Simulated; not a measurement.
# Co2C2O7PbSr3, a composed functional: a self-consistent calculation at fixed positions

Program: an electronic-structure code (development build), plane waves with its own PAW datasets. The cell is a stack of two films. It was generated, and needn't be a real material.

## Input

Lengths are in Å, energies in eV and positions fractional. Keys for the starting density, mixing and convergence are left out.

```yaml
crystal:
  lattice:
    - [5.376323, 0.106649, -0.080724]
    - [0.096734, 5.020174, -0.037585]
    - [-0.136194, -0.069912, 9.177729]
  atoms:
    - { symbol: Co, position: [0.331327, 0.848632, 0.242581] }
    - { symbol: Co, position: [0.869182, 0.337555, 0.249756] }
    - { symbol: C, position: [0.274264, 0.347168, 0.050635] }
    - { symbol: C, position: [0.812528, 0.839846, 0.051551] }
    - { symbol: O, position: [0.025144, 0.713714, 0.316196] }
    - { symbol: O, position: [0.295459, 0.597539, 0.056637] }
    - { symbol: O, position: [0.199782, 0.167065, 0.158517] }
    - { symbol: O, position: [0.70459, 0.953085, 0.169668] }
    - { symbol: O, position: [0.767966, 0.538033, 0.04679] }
    - { symbol: O, position: [0.525083, 0.445621, 0.327768] }
    - { symbol: Pb, position: [0.784818, 0.482233, 0.5317] }
    - { symbol: Sr, position: [0.735182, 0.044071, 0.814341] }
    - { symbol: Sr, position: [0.227046, 0.01154, 0.542315] }
    - { symbol: Sr, position: [0.221166, 0.498758, 0.807784] }
    - { symbol: O, position: [0.219186, 0.00687, 0.81974] }
kpoints:
  mp_grid: { grid: [4, 4, 2], shift: [0.0, 0.5, 0.5] }
magnetization:
  spin_polarized: false
scf:
  occupations: { method: methfessel_paxton, width: 0.0924 }
  lower_state_search: "off"
hamiltonian:
  pseudopotentials: { kind: paw }
  xc: { exchange: r2scan, correlation: pbe }
basis:
  ecutwfc: 500
```

## Result

- Free energy: -37319.3413 eV per cell, -2487.9561 eV per atom (its zero depends on the PAW datasets)
- Energy extrapolated to zero smearing: -37319.3413 eV per cell
- Valence electrons: 128
- k-points at the start of the run: 16
- Spin: not polarised

Electrons near each atom are the smooth valence density's integral over a sphere (radii in Å: Co 1.39, C 1.06, O 0.95, Pb 1.40, Sr 1.40). The spheres may overlap, only waves up to 11 Å⁻¹ are summed, and the values aren't ionic charges.

| Atom | Electrons |
|---|---|
| Co 1 | 16.57 |
| Co 2 | 16.25 |
| C 3 | 4.71 |
| C 4 | 4.19 |
| O 5 | 5.55 |
| O 6 | 5.94 |
| O 7 | 5.80 |
| O 8 | 5.81 |
| O 9 | 5.64 |
| O 10 | 5.49 |
| Pb 11 | 12.06 |
| Sr 12 | 8.08 |
| Sr 13 | 8.05 |
| Sr 14 | 8.19 |
| O 15 | 5.62 |

Long-wave Fourier components of the smooth valence density, as its integral over the cell times exp(-iG·r), in electrons:

| h k l | d, Å | Re | Im |
|---|---|---|---|
| 0 0 1 | 9.174 | 7.72 | -32.5 |
| 1 0 0 | 5.372 | 8.28 | -3.93 |
| 0 1 0 | 5.017 | -5.78 | 0.36 |
| 1 0 -1 | 4.696 | -5.17 | -5.75 |
| 0 0 2 | 4.587 | -25.1 | -6.03 |
| 1 0 1 | 4.577 | 0.16 | -7.14 |
| 0 1 -1 | 4.428 | 0.36 | -3.14 |
| 0 1 1 | 4.376 | 8.12 | 7.87 |
| 1 1 0 | 3.740 | 7.14 | -25.1 |
| 1 -1 0 | 3.598 | -18.8 | -8.74 |
| 1 0 -2 | 3.540 | -4.08 | 8.23 |
| 1 1 -1 | 3.501 | 15.4 | 22.0 |
| 1 0 2 | 3.439 | 0.95 | 8.51 |
| 1 1 1 | 3.426 | -25.3 | 6.76 |

This state isn't known to be the ground state.
